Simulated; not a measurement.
# Br4Te2O2, PBE: a self-consistent calculation at fixed positions

Program: an electronic-structure code (development build), plane waves with its own PAW datasets. The cell is a known structure type with other elements put in, then strained and with its atoms displaced. It was generated, and needn't be a real material.

## Input

Lengths are in Å, energies in eV and positions fractional. Keys for the starting density, mixing and convergence are left out.

```yaml
crystal:
  lattice:
    - [4.925957, -0.07477, -0.088037]
    - [-0.07477, 4.741789, 0.100797]
    - [-0.173911, 0.199118, 9.160327]
  atoms:
    - { symbol: Br, position: [0.772484, 0.757456, 0.1919] }
    - { symbol: Br, position: [0.280471, 0.255961, 0.835155] }
    - { symbol: Br, position: [0.299092, 0.768356, 0.491355] }
    - { symbol: Br, position: [0.755425, 0.261397, 0.484089] }
    - { symbol: Te, position: [0.232714, 0.197848, 0.210601] }
    - { symbol: Te, position: [0.739662, 0.69572, 0.811253] }
    - { symbol: O, position: [0.71675, 0.736611, 0.399117] }
    - { symbol: O, position: [0.245955, 0.223286, 0.582668] }
kpoints:
  mp_grid: { grid: [4, 4, 2], shift: [0.5, 0.5, 0.0] }
magnetization:
  spin_polarized: false
scf:
  occupations: { method: fermi_dirac }
  lower_state_search: "off"
hamiltonian:
  pseudopotentials: { kind: paw }
  xc: pbe
basis:
  ecutwfc: 420
```

## Result

- Free energy: -26216.0095 eV per cell, -3277.0012 eV per atom (its zero depends on the PAW datasets)
- Energy extrapolated to zero smearing: -26215.8557 eV per cell
- Valence electrons: 72
- k-points at the start of the run: 16
- Spin: not polarised

Electrons near each atom are the smooth valence density's integral over a sphere (radii in Å: Br 1.40, Te 1.40, O 0.95). The spheres may overlap, only waves up to 11 Å⁻¹ are summed, and the values aren't ionic charges.

| Atom | Electrons |
|---|---|
| Br 1 | 6.02 |
| Br 2 | 5.79 |
| Br 3 | 5.80 |
| Br 4 | 5.79 |
| Te 5 | 13.78 |
| Te 6 | 13.78 |
| O 7 | 5.41 |
| O 8 | 5.27 |

Long-wave Fourier components of the smooth valence density, as its integral over the cell times exp(-iG·r), in electrons:

| h k l | d, Å | Re | Im |
|---|---|---|---|
| 0 0 1 | 9.150 | -7.63 | -2.58 |
| 1 0 0 | 4.922 | -1.98 | 0.17 |
| 0 1 0 | 4.737 | 0.52 | -0.14 |
| 0 0 2 | 4.575 | -11.8 | 5.56 |
| 1 0 -1 | 4.401 | 10.8 | 3.68 |
| 0 1 1 | 4.281 | -9.23 | -5.92 |
| 1 0 1 | 4.271 | -7.25 | -1.42 |
| 0 1 -1 | 4.136 | 6.87 | 7.98 |
| 1 -1 0 | 3.465 | 29.3 | -5.50 |
| 1 0 -2 | 3.412 | 13.8 | 2.81 |
| 1 1 0 | 3.363 | -27.8 | -10.9 |
| 0 1 2 | 3.362 | -14.2 | -5.35 |
| 1 -1 -1 | 3.302 | 6.38 | -1.67 |
| 1 0 2 | 3.292 | -16.9 | -2.95 |

This state isn't known to be the ground state.
